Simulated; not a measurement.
# Ni2S2Tl, a composed functional: a self-consistent calculation at fixed positions

Program: an electronic-structure code (development build), plane waves with its own PAW datasets. The cell is strained, with displaced atoms. It was generated, and needn't be a real material.

## Input

Lengths are in Å, energies in eV and positions fractional. Keys for the starting density, mixing and convergence are left out.

```yaml
crystal:
  lattice:
    - [0.148072, 3.833309, 0.012199]
    - [3.882399, 0.148072, 0.14202]
    - [1.776101, 1.97015, -6.46767]
  atoms:
    - { symbol: Ni, position: [0.751909, 0.247813, 0.499742] }
    - { symbol: Ni, position: [0.24616, 0.749086, 0.497578] }
    - { symbol: S, position: [0.351829, 0.355765, 0.277154] }
    - { symbol: S, position: [0.645145, 0.634266, 0.710179] }
    - { symbol: Tl, position: [0.995646, 0.008759, 0.992923] }
kpoints:
  mp_grid: { grid: [4, 3, 2], shift: [0, 0, 0] }
magnetization:
  spin_polarized: false
scf:
  occupations: { method: gaussian, width: 0.1024 }
hamiltonian:
  pseudopotentials: { kind: paw }
  xc: { preset: r2scan0, exx: 0.242 }
basis:
  ecutwfc: 500
```

## Result

The hybrid ran on the mesh above. Its free energy and density were then corrected to a 5×5×3 mesh, by adding the change that an r2SCAN run showed between the two meshes.

- Free energy: -24952.4169 eV per cell, -4990.4834 eV per atom (its zero depends on the PAW datasets)
- Valence electrons: 61
- k-points at the start of the run: 14
- Spin: not polarised

Electrons near each atom are the smooth valence density's integral over a sphere (radii in Å: Ni 1.38, S 1.32, Tl 1.40). The spheres may overlap, only waves up to 11 Å⁻¹ are summed, and the values aren't ionic charges.

| Atom | Electrons |
|---|---|
| Ni 1 | 17.63 |
| Ni 2 | 17.62 |
| S 3 | 5.31 |
| S 4 | 5.35 |
| Tl 5 | 11.17 |

Long-wave Fourier components of the smooth valence density, as its integral over the cell times exp(-iG·r), in electrons:

| h k l | d, Å | Re | Im |
|---|---|---|---|
| 0 0 1 | 6.532 | -24.7 | 0.12 |
| 0 1 0 | 3.783 | 3.96 | -0.61 |
| 1 0 0 | 3.673 | 4.67 | 0.18 |
| 1 0 1 | 3.669 | 3.02 | 0.37 |
| 0 1 1 | 3.636 | 4.13 | -0.37 |
| 0 0 2 | 3.266 | 30.4 | 0.70 |
| 0 1 -1 | 3.001 | 11.2 | -0.72 |
| 1 0 -1 | 2.877 | 10.6 | -0.24 |
| 1 0 2 | 2.871 | 11.6 | 1.15 |
| 1 1 1 | 2.829 | -15.4 | -0.15 |
| 0 1 2 | 2.792 | 10.1 | 0.66 |
| 1 1 0 | 2.650 | 30.8 | 0.19 |
| 1 -1 0 | 2.621 | -15.6 | 0.48 |
| 1 1 2 | 2.546 | 30.1 | 1.07 |

This state isn't known to be the ground state.
